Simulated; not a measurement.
# ICsCl2, a composed functional: a self-consistent calculation at fixed positions

Program: an electronic-structure code (development build), plane waves with its own PAW datasets. The cell is strained, with displaced atoms. It was generated, and needn't be a real material.

## Input

Lengths are in Å, energies in eV and positions fractional. Keys for the starting density, mixing and convergence are left out.

```yaml
crystal:
  lattice:
    - [5.396769, -0.042455, -0.001859]
    - [1.746319, 5.083429, -0.005471]
    - [1.774718, 1.248932, 4.930871]
  atoms:
    - { symbol: I, position: [0.506402, 0.497162, 0.502795] }
    - { symbol: Cs, position: [0.002287, 0.987715, 0.998442] }
    - { symbol: Cl, position: [0.285437, 0.290446, 0.28375] }
    - { symbol: Cl, position: [0.704905, 0.705331, 0.719206] }
kpoints:
  mp_grid: { grid: [4, 4, 4], shift: [0.5, 0.0, 0.5] }
magnetization:
  spin_polarized: false
scf:
  occupations: { method: methfessel_paxton, width: 0.0467 }
  lower_state_search: "off"
hamiltonian:
  pseudopotentials: { kind: paw }
  xc: { exchange: slater, correlation: lyp }
basis:
  ecutwfc: 420
```

## Result

- Free energy: -14786.9268 eV per cell, -3696.7317 eV per atom (its zero depends on the PAW datasets)
- Energy extrapolated to zero smearing: -14786.9268 eV per cell
- Valence electrons: 40
- k-points at the start of the run: 32
- Spin: not polarised

Electrons near each atom are the smooth valence density's integral over a sphere (radii in Å: I 1.40, Cs 1.40, Cl 1.28). The spheres may overlap, only waves up to 11 Å⁻¹ are summed, and the values aren't ionic charges.

| Atom | Electrons |
|---|---|
| I 1 | 14.99 |
| Cs 2 | 6.63 |
| Cl 3 | 6.11 |
| Cl 4 | 6.13 |

Long-wave Fourier components of the smooth valence density, as its integral over the cell times exp(-iG·r), in electrons:

| h k l | d, Å | Re | Im |
|---|---|---|---|
| 1 0 0 | 4.955 | -10.6 | 0.36 |
| 0 1 0 | 4.939 | -10.8 | 0.14 |
| 0 0 1 | 4.933 | -10.1 | 0.29 |
| 1 0 1 | 4.036 | 8.44 | -0.91 |
| 0 1 1 | 4.022 | 8.48 | 0.38 |
| 1 1 0 | 4.003 | 8.69 | -0.33 |
| 1 1 1 | 3.991 | -1.47 | 1.06 |
| 1 -1 0 | 3.146 | 20.9 | -0.77 |
| 1 0 -1 | 3.127 | 20.7 | -0.02 |
| 0 1 -1 | 3.125 | 20.7 | 0.74 |
| 1 -1 1 | 2.654 | -7.67 | 0.47 |
| 1 -1 -1 | 2.651 | -7.84 | 0.10 |
| 1 1 -1 | 2.633 | -8.33 | 0.06 |
| 2 1 1 | 2.624 | 14.3 | -0.39 |

This state isn't known to be the ground state.
